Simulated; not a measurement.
# I4Tl2Ag2, PBE: a self-consistent calculation at fixed positions

Program: an electronic-structure code (development build), plane waves with its own PAW datasets. The cell is strained, with displaced atoms. It was generated, and needn't be a real material.

## Input

Lengths are in Å, energies in eV and positions fractional. Keys for the starting density, mixing and convergence are left out.

```yaml
crystal:
  lattice:
    - [-4.144387, 4.263567, 3.798519]
    - [4.161217, -4.18798, 3.734546]
    - [4.001971, 4.045564, -3.716221]
  atoms:
    - { symbol: I, position: [0.691325, 0.170516, 0.868199] }
    - { symbol: I, position: [0.178121, 0.350726, 0.484955] }
    - { symbol: I, position: [0.354966, 0.839031, 0.175376] }
    - { symbol: I, position: [0.810925, 0.686503, 0.480085] }
    - { symbol: Tl, position: [0.209187, 0.209517, 0.932351] }
    - { symbol: Tl, position: [0.771006, 0.794678, 0.993922] }
    - { symbol: Ag, position: [0.237629, 0.714107, 0.473131] }
    - { symbol: Ag, position: [0.725976, 0.220086, 0.463219] }
kpoints:
  mp_grid: { grid: [3, 3, 3], shift: [0.5, 0.0, 0.0] }
magnetization:
  spin_polarized: false
scf:
  occupations: { method: fermi_dirac }
  lower_state_search: "off"
hamiltonian:
  pseudopotentials: { kind: paw }
  xc: pbe
basis:
  ecutwfc: 420
```

## Result

- Free energy: -68123.2003 eV per cell, -8515.4000 eV per atom (its zero depends on the PAW datasets)
- Energy extrapolated to zero smearing: -68123.2003 eV per cell
- Valence electrons: 132
- k-points at the start of the run: 14
- Spin: not polarised

Electrons near each atom are the smooth valence density's integral over a sphere (radii in Å: I 1.40, Tl 1.40, Ag 1.40). The spheres may overlap, only waves up to 11 Å⁻¹ are summed, and the values aren't ionic charges.

| Atom | Electrons |
|---|---|
| I 1 | 15.11 |
| I 2 | 15.22 |
| I 3 | 15.25 |
| I 4 | 15.10 |
| Tl 5 | 11.15 |
| Tl 6 | 11.16 |
| Ag 7 | 18.20 |
| Ag 8 | 18.13 |

Long-wave Fourier components of the smooth valence density, as its integral over the cell times exp(-iG·r), in electrons:

| h k l | d, Å | Re | Im |
|---|---|---|---|
| 1 -1 0 | 5.924 | -24.2 | 10.7 |
| 0 0 1 | 5.722 | -25.1 | -7.33 |
| 1 0 0 | 5.636 | 0.47 | 2.62 |
| 0 1 0 | 5.548 | 5.34 | 1.03 |
| 0 1 -1 | 5.524 | 4.54 | -4.79 |
| 1 0 -1 | 5.521 | 0.72 | 0.77 |
| 1 -1 1 | 4.152 | 17.8 | 8.33 |
| 1 -1 -1 | 4.080 | 17.1 | -12.3 |
| 1 1 -1 | 3.766 | 2.66 | -6.07 |
| 2 -1 0 | 3.381 | 36.0 | 1.55 |
| 1 -2 1 | 3.338 | 28.3 | 7.04 |
| 2 -1 -1 | 3.336 | -34.1 | -0.04 |
| 1 -2 0 | 3.325 | -25.4 | -4.96 |
| 1 0 1 | 3.310 | -22.2 | 7.08 |

This state isn't known to be the ground state.
